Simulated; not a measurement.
# AuMg2Si4Fe6, r2SCAN: a self-consistent calculation at fixed positions

Program: an electronic-structure code (development build), plane waves with its own PAW datasets. The cell is a known structure type with other elements put in, at an estimated volume. It was generated, and needn't be a real material.

## Input

Lengths are in Å, energies in eV and positions fractional. Keys for the starting density, mixing and convergence are left out.

```yaml
crystal:
  lattice:
    - [3.955333, 0.0, 0.0]
    - [-1.977666, 3.425425, 0.0]
    - [-1.977666, 1.141808, 15.823473]
  atoms:
    - { symbol: Au, position: [0.0, 0.0, 0.0] }
    - { symbol: Mg, position: [0.43427, 0.56573, 0.30291] }
    - { symbol: Mg, position: [0.56573, 0.43427, 0.69709] }
    - { symbol: Si, position: [0.135, 0.865, 0.405] }
    - { symbol: Si, position: [0.865, 0.135, 0.595] }
    - { symbol: Si, position: [0.73423, 0.26577, 0.20259] }
    - { symbol: Si, position: [0.26577, 0.73423, 0.79741] }
    - { symbol: Fe, position: [0.68283, 0.31717, 0.04839] }
    - { symbol: Fe, position: [0.31717, 0.68283, 0.95161] }
    - { symbol: Fe, position: [0.0517, 0.9483, 0.1551] }
    - { symbol: Fe, position: [0.9483, 0.0517, 0.8449] }
    - { symbol: Fe, position: [0.81459, 0.18541, 0.44367] }
    - { symbol: Fe, position: [0.18541, 0.81459, 0.55633] }
kpoints:
  mp_grid: { grid: [5, 5, 2], shift: [0.0, 0.0, 0.0] }
magnetization:
  spin_polarized: false
scf:
  occupations: { method: fermi_dirac }
  lower_state_search: "off"
hamiltonian:
  pseudopotentials: { kind: paw }
  xc: r2scan
basis:
  ecutwfc: 500
```

## Result

- Free energy: -46477.9731 eV per cell, -3575.2287 eV per atom (its zero depends on the PAW datasets)
- Energy extrapolated to zero smearing: -46477.6339 eV per cell
- Valence electrons: 151
- k-points at the start of the run: 18
- Spin: not polarised

Electrons near each atom are the smooth valence density's integral over a sphere (radii in Å: Au 1.40, Mg 1.40, Si 1.40, Fe 1.40). The spheres may overlap, only waves up to 11 Å⁻¹ are summed, and the values aren't ionic charges.

| Atom | Electrons |
|---|---|
| Au 1 | 18.48 |
| Mg 2 | 8.89 |
| Mg 3 | 8.89 |
| Si 4 | 3.54 |
| Si 5 | 3.54 |
| Si 6 | 3.46 |
| Si 7 | 3.46 |
| Fe 8 | 15.89 |
| Fe 9 | 15.89 |
| Fe 10 | 15.70 |
| Fe 11 | 15.70 |
| Fe 12 | 15.74 |
| Fe 13 | 15.74 |

Long-wave Fourier components of the smooth valence density, as its integral over the cell times exp(-iG·r), in electrons:

| h k l | d, Å | Re | Im |
|---|---|---|---|
| 0 0 1 | 15.823 | 26.4 | 0.00 |
| 0 0 2 | 7.912 | 36.6 | 0.00 |
| 0 0 3 | 5.274 | 3.22 | 0.00 |
| 0 0 4 | 3.956 | 10.6 | 0.00 |
| 0 1 0 | 3.417 | 23.8 | 0.00 |
| 1 0 0 | 3.417 | 23.8 | 0.00 |
| 1 -1 -1 | 3.417 | 23.8 | 0.00 |
| 0 1 1 | 3.390 | 6.11 | 0.00 |
| 1 0 -1 | 3.390 | 6.11 | 0.00 |
| 1 -1 0 | 3.390 | 6.11 | 0.00 |
| 1 0 1 | 3.291 | 13.6 | 0.00 |
| 0 1 -1 | 3.291 | 13.6 | 0.00 |
| 1 -1 -2 | 3.291 | 13.6 | 0.00 |
| 0 1 2 | 3.222 | 16.6 | 0.00 |

This state isn't known to be the ground state.
